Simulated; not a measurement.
# Ba3In2Br2O5, r2SCAN: a self-consistent calculation at fixed positions

Program: an electronic-structure code (development build), plane waves with its own PAW datasets. The cell is a known structure type with other elements put in, at an estimated volume, with no exact symmetry. It was generated, and needn't be a real material.

## Input

Lengths are in Å, energies in eV and positions fractional. Keys for the starting density, mixing and convergence are left out.

```yaml
crystal:
  lattice:
    - [-0.09939112, 4.0269913, -0.03341565]
    - [4.27082087, -0.09939112, 0.00744448]
    - [2.06309634, 2.06533373, -12.80982893]
  atoms:
    - { symbol: Ba, position: [0.469928, 0.496595, 0.003088] }
    - { symbol: Ba, position: [0.344346, 0.330406, 0.309882] }
    - { symbol: Ba, position: [0.647502, 0.635455, 0.697262] }
    - { symbol: In, position: [0.078163, 0.084779, 0.838747] }
    - { symbol: In, position: [0.934188, 0.935104, 0.151852] }
    - { symbol: Br, position: [0.227804, 0.207611, 0.583759] }
    - { symbol: Br, position: [0.786834, 0.786176, 0.413713] }
    - { symbol: O, position: [0.615192, 0.077003, 0.822105] }
    - { symbol: O, position: [0.134616, 0.579994, 0.819491] }
    - { symbol: O, position: [0.407058, 0.925192, 0.171737] }
    - { symbol: O, position: [0.900644, 0.420396, 0.178524] }
    - { symbol: O, position: [0.989919, 0.986942, 0.999424] }
kpoints:
  mp_grid: { grid: [5, 4, 2], shift: [0.5, 0.0, 0.0] }
magnetization:
  spin_polarized: false
scf:
  occupations: { method: gaussian, width: 0.2516 }
  lower_state_search: "off"
hamiltonian:
  pseudopotentials: { kind: paw }
  xc: r2scan
basis:
  ecutwfc: 500
```

## Result

- Free energy: -37560.2351 eV per cell, -3130.0196 eV per atom (its zero depends on the PAW datasets)
- Energy extrapolated to zero smearing: -37560.2351 eV per cell
- Valence electrons: 100
- k-points at the start of the run: 22
- Spin: not polarised

Electrons near each atom are the smooth valence density's integral over a sphere (radii in Å: Ba 1.40, In 1.40, Br 1.40, O 0.95). The spheres may overlap, only waves up to 11 Å⁻¹ are summed, and the values aren't ionic charges.

| Atom | Electrons |
|---|---|
| Ba 1 | 7.35 |
| Ba 2 | 7.43 |
| Ba 3 | 7.48 |
| In 4 | 11.95 |
| In 5 | 12.01 |
| Br 6 | 6.18 |
| Br 7 | 6.19 |
| O 8 | 5.79 |
| O 9 | 5.75 |
| O 10 | 5.77 |
| O 11 | 5.72 |
| O 12 | 5.79 |

Long-wave Fourier components of the smooth valence density, as its integral over the cell times exp(-iG·r), in electrons:

| h k l | d, Å | Re | Im |
|---|---|---|---|
| 0 0 1 | 12.796 | 21.6 | 0.43 |
| 0 0 2 | 6.398 | -15.2 | -0.55 |
| 0 0 3 | 4.265 | -18.6 | -3.37 |
| 0 1 0 | 4.211 | 12.6 | -1.40 |
| 0 1 1 | 4.207 | 12.6 | -0.50 |
| 1 0 1 | 3.984 | 13.1 | -1.36 |
| 1 0 0 | 3.965 | 11.5 | -1.76 |
| 0 1 -1 | 3.821 | 6.59 | 1.19 |
| 0 1 2 | 3.812 | 5.47 | 0.91 |
| 1 0 2 | 3.662 | 4.73 | -0.37 |
| 1 0 -1 | 3.616 | 5.63 | 0.08 |
| 0 1 -2 | 3.282 | -5.07 | 1.79 |
| 0 1 3 | 3.273 | -5.80 | 0.23 |
| 0 0 4 | 3.199 | -9.66 | -2.01 |

This state isn't known to be the ground state.
